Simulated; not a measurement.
# Sn6Gd2, r2SCAN: a self-consistent calculation at fixed positions

Program: an electronic-structure code (development build), plane waves with its own PAW datasets. The cell is strained, with displaced atoms. It was generated, and needn't be a real material.

## Input

Lengths are in Å, energies in eV and positions fractional. Keys for the starting density, mixing and convergence are left out.

```yaml
crystal:
  lattice:
    - [9.11464, 0.100067, -0.004975]
    - [0.050033, 4.558283, 0.046352]
    - [-0.002487, 0.046352, 4.548437]
  atoms:
    - { symbol: Sn, position: [0.987101, 0.504838, 0.469296] }
    - { symbol: Sn, position: [0.484855, 0.501407, 0.451642] }
    - { symbol: Sn, position: [0.253928, 0.961118, 0.486551] }
    - { symbol: Sn, position: [0.757333, 0.978397, 0.538305] }
    - { symbol: Sn, position: [0.242147, 0.4653, 0.037404] }
    - { symbol: Sn, position: [0.771683, 0.487345, 0.024292] }
    - { symbol: Gd, position: [0.021728, 0.00483, 0.982385] }
    - { symbol: Gd, position: [0.488688, 0.056178, 0.988889] }
kpoints:
  mp_grid: { grid: [2, 4, 4], shift: [0.0, 0.0, 0.5] }
magnetization:
  spin_polarized: false
scf:
  occupations: { method: methfessel_paxton, width: 0.0613 }
hamiltonian:
  pseudopotentials: { kind: paw }
  xc: r2scan
basis:
  ecutwfc: 500
```

## Result

- Free energy: -54911.0433 eV per cell, -6863.8804 eV per atom (its zero depends on the PAW datasets)
- Energy extrapolated to zero smearing: -54911.0433 eV per cell
- Valence electrons: 120
- k-points at the start of the run: 16
- Spin: not polarised

Electrons near each atom are the smooth valence density's integral over a sphere (radii in Å: Sn 1.40, Gd 1.40). The spheres may overlap, only waves up to 11 Å⁻¹ are summed, and the values aren't ionic charges.

| Atom | Electrons |
|---|---|
| Sn 1 | 12.38 |
| Sn 2 | 12.35 |
| Sn 3 | 12.38 |
| Sn 4 | 12.28 |
| Sn 5 | 12.42 |
| Sn 6 | 12.33 |
| Gd 7 | 16.02 |
| Gd 8 | 15.99 |

Long-wave Fourier components of the smooth valence density, as the integral over the cell of the density times exp(-iG·r), in electrons:

| h k l | d, Å | Re | Im |
|---|---|---|---|
| 1 0 0 | 9.113 | 2.59 | -3.78 |
| 0 1 0 | 4.557 | 5.17 | -3.97 |
| 2 0 0 | 4.556 | 5.68 | 5.32 |
| 0 0 1 | 4.548 | 6.66 | -5.23 |
| 1 1 0 | 4.112 | -1.63 | 1.69 |
| 1 0 -1 | 4.072 | 5.19 | -3.69 |
| 1 0 1 | 4.067 | -2.71 | -0.83 |
| 1 -1 0 | 4.040 | -0.17 | -6.59 |
| 2 1 0 | 3.258 | 4.01 | -9.50 |
| 0 1 1 | 3.252 | 4.49 | 0.54 |
| 2 0 -1 | 3.221 | 4.47 | -3.76 |
| 2 0 1 | 3.216 | 6.42 | -4.35 |
| 2 -1 0 | 3.187 | 3.49 | -0.27 |
| 0 1 -1 | 3.187 | 4.96 | -20.9 |

This state isn't known to be the ground state. Spin polarisation was switched off, and a magnetic state may lie much lower.
